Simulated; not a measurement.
# Sr4F4Cl4, a composed functional: a self-consistent calculation at fixed positions

Program: an electronic-structure code (development build), plane waves with its own PAW datasets. The cell is a slab in vacuum. It was generated, and needn't be a real material.

## Input

Lengths are in Å, energies in eV and positions fractional. Keys for the starting density, mixing and convergence are left out.

```yaml
crystal:
  lattice:
    - [4.168099, 0.0, 0.0]
    - [0.040677, -8.130314, 0.0]
    - [0.0, 0.0, 23.47121489]
  atoms:
    - { symbol: Sr, position: [0.22659, 0.131199, 0.38720569] }
    - { symbol: Sr, position: [0.276718, 0.873318, 0.53615914] }
    - { symbol: Sr, position: [0.744219, 0.683205, 0.40095469] }
    - { symbol: Sr, position: [0.788252, 0.457349, 0.55523321] }
    - { symbol: F, position: [0.796022, 0.985235, 0.36214572] }
    - { symbol: F, position: [0.693991, 0.74355, 0.4988139] }
    - { symbol: F, position: [0.258847, 0.874633, 0.42870098] }
    - { symbol: F, position: [0.261209, 0.57664, 0.56729821] }
    - { symbol: Cl, position: [0.305205, 0.457749, 0.4466437] }
    - { symbol: Cl, position: [0.280432, 0.215964, 0.60637046] }
    - { symbol: Cl, position: [0.735986, 0.100237, 0.47101286] }
    - { symbol: Cl, position: [0.773719, 0.861837, 0.63785428] }
kpoints:
  mp_grid: { grid: [4, 3, 1], shift: [0.5, 0.0, 0.0] }
magnetization:
  spin_polarized: false
scf:
  occupations: { method: fermi_dirac }
  lower_state_search: "off"
hamiltonian:
  pseudopotentials: { kind: paw }
  xc: { exchange: r2scan, correlation: pbesol }
efield:
  axis: 3
  dipole_correction: true
  amplitude: 0.045
basis:
  ecutwfc: 500
```

## Result

- Free energy: -21864.0850 eV per cell, -1822.0071 eV per atom (its zero depends on the PAW datasets)
- Energy extrapolated to zero smearing: -21863.9965 eV per cell
- Valence electrons: 96
- k-points at the start of the run: 6
- Spin: not polarised

Electrons near each atom are the smooth valence density's integral over a sphere (radii in Å: Sr 1.40, F 0.96, Cl 1.28). The spheres may overlap, only waves up to 11 Å⁻¹ are summed, and the values aren't ionic charges.

| Atom | Electrons |
|---|---|
| Sr 1 | 8.09 |
| Sr 2 | 8.02 |
| Sr 3 | 7.98 |
| Sr 4 | 8.01 |
| F 5 | 6.76 |
| F 6 | 6.79 |
| F 7 | 6.77 |
| F 8 | 6.79 |
| Cl 9 | 6.28 |
| Cl 10 | 6.20 |
| Cl 11 | 6.32 |
| Cl 12 | 6.11 |

Long-wave Fourier components of the smooth valence density, as its integral over the cell times exp(-iG·r), in electrons:

| h k l | d, Å | Re | Im |
|---|---|---|---|
| 0 0 1 | 23.471 | -81.7 | -5.82 |
| 0 0 2 | 11.736 | 46.6 | 8.29 |
| 0 1 0 | 8.130 | 10.2 | 14.0 |
| 0 0 3 | 7.824 | -9.31 | -6.13 |
| 0 1 1 | 7.683 | -5.71 | -20.6 |
| 0 1 -1 | 7.683 | -5.97 | -4.93 |
| 0 1 2 | 6.683 | -4.79 | 22.5 |
| 0 1 -2 | 6.683 | -2.76 | -2.75 |
| 0 0 4 | 5.868 | -14.3 | 0.48 |
| 0 1 3 | 5.638 | 13.0 | -19.7 |
| 0 1 -3 | 5.638 | 8.78 | 5.73 |
| 0 1 4 | 4.758 | -11.6 | 14.2 |
| 0 1 -4 | 4.758 | -7.72 | -3.81 |
| 0 0 5 | 4.694 | 19.4 | 5.83 |

This state isn't known to be the ground state.
